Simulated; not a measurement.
# Ir2Nb2, PBE with spin-orbit coupling: a self-consistent calculation at fixed positions

Program: an electronic-structure code (development build), plane waves with its own PAW datasets. The cell is a known structure type with other elements put in, at an estimated volume. It was generated, and needn't be a real material.

## Input

Lengths are in Å, energies in eV and positions fractional. Keys for the starting density, mixing and convergence are left out.

```yaml
crystal:
  lattice:
    - [1.747759, 3.027207, 0.0]
    - [-1.747759, 3.027207, 0.0]
    - [0.0, 0.0, 4.630648]
  atoms:
    - { symbol: Ir, position: [0.0, 0.0, 0.0], spin: 1, spin_axis: [0.0, 0.0, 1.0] }
    - { symbol: Ir, position: [0.0, 0.0, 0.5], spin: 1, spin_axis: [0.0, 0.0, 1.0] }
    - { symbol: Nb, position: [0.3333, 0.3334, 0.25], spin: 1, spin_axis: [0.0, 0.0, 1.0] }
    - { symbol: Nb, position: [0.6666, 0.6667, 0.75], spin: 1, spin_axis: [0.0, 0.0, 1.0] }
kpoints:
  mp_grid: { grid: [6, 6, 4], shift: [0.0, 0.0, 0.5] }
magnetization:
  noncollinear: true
  spin_orbit: true
scf:
  occupations: { method: fermi_dirac }
hamiltonian:
  pseudopotentials: { kind: paw_fr }
  xc: pbe
basis:
  ecutwfc: 420
```

## Result

- Free energy: -33029.8810 eV per cell, -8257.4703 eV per atom (its zero depends on the PAW datasets)
- Energy extrapolated to zero smearing: -33029.8466 eV per cell
- Valence electrons: 60
- k-points at the start of the run: 42
- Spin: spinor wavefunctions, with every site's spin moment under 0.01 μB

Electrons near each atom are the smooth valence density's integral over a sphere (radii in Å: Ir 1.40, Nb 1.40). The spheres may overlap, only waves up to 11 Å⁻¹ are summed, and the values aren't ionic charges.

| Atom | Electrons |
|---|---|
| Ir 1 | 17.95 |
| Ir 2 | 17.95 |
| Nb 3 | 13.09 |
| Nb 4 | 13.09 |

Long-wave Fourier components of the smooth valence density, as its integral over the cell times exp(-iG·r), in electrons:

| h k l | d, Å | Re | Im |
|---|---|---|---|
| 0 1 0 | 3.027 | 13.2 | 0.00 |
| 1 0 0 | 3.027 | 13.2 | 0.00 |
| 1 1 0 | 3.027 | 13.2 | 0.00 |
| 0 1 1 | 2.534 | -9.67 | 0.00 |
| 0 1 -1 | 2.534 | 9.67 | 0.00 |
| 1 0 1 | 2.534 | -9.67 | 0.00 |
| 1 0 -1 | 2.534 | 9.67 | 0.00 |
| 1 1 1 | 2.534 | 9.67 | 0.00 |
| 1 1 -1 | 2.534 | -9.67 | 0.00 |
| 0 0 2 | 2.315 | 4.91 | 0.00 |
| 0 1 2 | 1.839 | 12.8 | 0.00 |
| 0 1 -2 | 1.839 | 12.8 | 0.00 |
| 1 0 2 | 1.839 | 12.8 | 0.00 |
| 1 0 -2 | 1.839 | 12.8 | 0.00 |

This state isn't known to be the ground state.
